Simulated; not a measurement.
# Ca3Li3Pb3, a composed functional: a self-consistent calculation at fixed positions

Program: an electronic-structure code (development build), plane waves with its own PAW datasets. The cell is strained, with displaced atoms. It was generated, and needn't be a real material.

## Input

Lengths are in Å, energies in eV and positions fractional. Keys for the starting density, mixing and convergence are left out.

```yaml
crystal:
  lattice:
    - [2.498078, 4.283535, -0.067691]
    - [-2.287599, 4.162015, -0.214707]
    - [0.32753, -0.363236, 11.155864]
  atoms:
    - { symbol: Ca, position: [0.992964, 0.008387, 0.318087] }
    - { symbol: Ca, position: [0.04737, 0.011358, 0.673096] }
    - { symbol: Ca, position: [0.978431, 0.01861, 0.996409] }
    - { symbol: Li, position: [0.630483, 0.682974, 0.201611] }
    - { symbol: Li, position: [0.700992, 0.641907, 0.800298] }
    - { symbol: Li, position: [0.324224, 0.320581, 0.497489] }
    - { symbol: Pb, position: [0.366495, 0.312626, 0.153966] }
    - { symbol: Pb, position: [0.336875, 0.307555, 0.841465] }
    - { symbol: Pb, position: [0.707239, 0.6197, 0.492785] }
kpoints:
  mp_grid: { grid: [4, 5, 2], shift: [0.5, 0.5, 0.5] }
magnetization:
  spin_polarized: false
scf:
  occupations: { method: gaussian, width: 0.2178 }
  lower_state_search: "off"
hamiltonian:
  pseudopotentials: { kind: paw }
  xc: { exchange: { rpw86: 0.38, rpbe: 0.62 }, correlation: vwn5 }
basis:
  ecutwfc: 420
```

## Result

- Free energy: -42309.9013 eV per cell, -4701.1001 eV per atom (its zero depends on the PAW datasets)
- Energy extrapolated to zero smearing: -42309.8632 eV per cell
- Valence electrons: 81
- k-points at the start of the run: 20
- Spin: not polarised

Electrons near each atom are the smooth valence density's integral over a sphere (radii in Å: Ca 1.40, Li 1.40, Pb 1.40). The spheres may overlap, only waves up to 11 Å⁻¹ are summed, and the values aren't ionic charges.

| Atom | Electrons |
|---|---|
| Ca 1 | 8.48 |
| Ca 2 | 8.47 |
| Ca 3 | 8.46 |
| Li 4 | 2.77 |
| Li 5 | 2.75 |
| Li 6 | 2.71 |
| Pb 7 | 12.24 |
| Pb 8 | 12.25 |
| Pb 9 | 12.24 |

Long-wave Fourier components of the smooth valence density, as its integral over the cell times exp(-iG·r), in electrons:

| h k l | d, Å | Re | Im |
|---|---|---|---|
| 0 0 1 | 11.121 | 1.51 | -0.47 |
| 0 0 2 | 5.561 | -0.72 | 0.74 |
| 1 0 0 | 4.252 | 3.12 | -5.41 |
| 1 1 0 | 4.212 | 2.15 | 3.37 |
| 0 1 0 | 4.062 | 3.16 | -11.4 |
| 1 1 -1 | 4.031 | -1.73 | 18.4 |
| 1 0 1 | 4.000 | 0.39 | -11.5 |
| 1 0 -1 | 3.944 | -5.56 | -14.8 |
| 0 1 -1 | 3.926 | 3.20 | -13.9 |
| 1 1 1 | 3.852 | 2.98 | 13.7 |
| 0 1 1 | 3.713 | 4.84 | -13.1 |
| 0 0 3 | 3.707 | -13.5 | -0.56 |
| 1 1 -2 | 3.473 | -1.20 | -5.56 |
| 0 1 -2 | 3.423 | -3.90 | 7.83 |

This state isn't known to be the ground state.
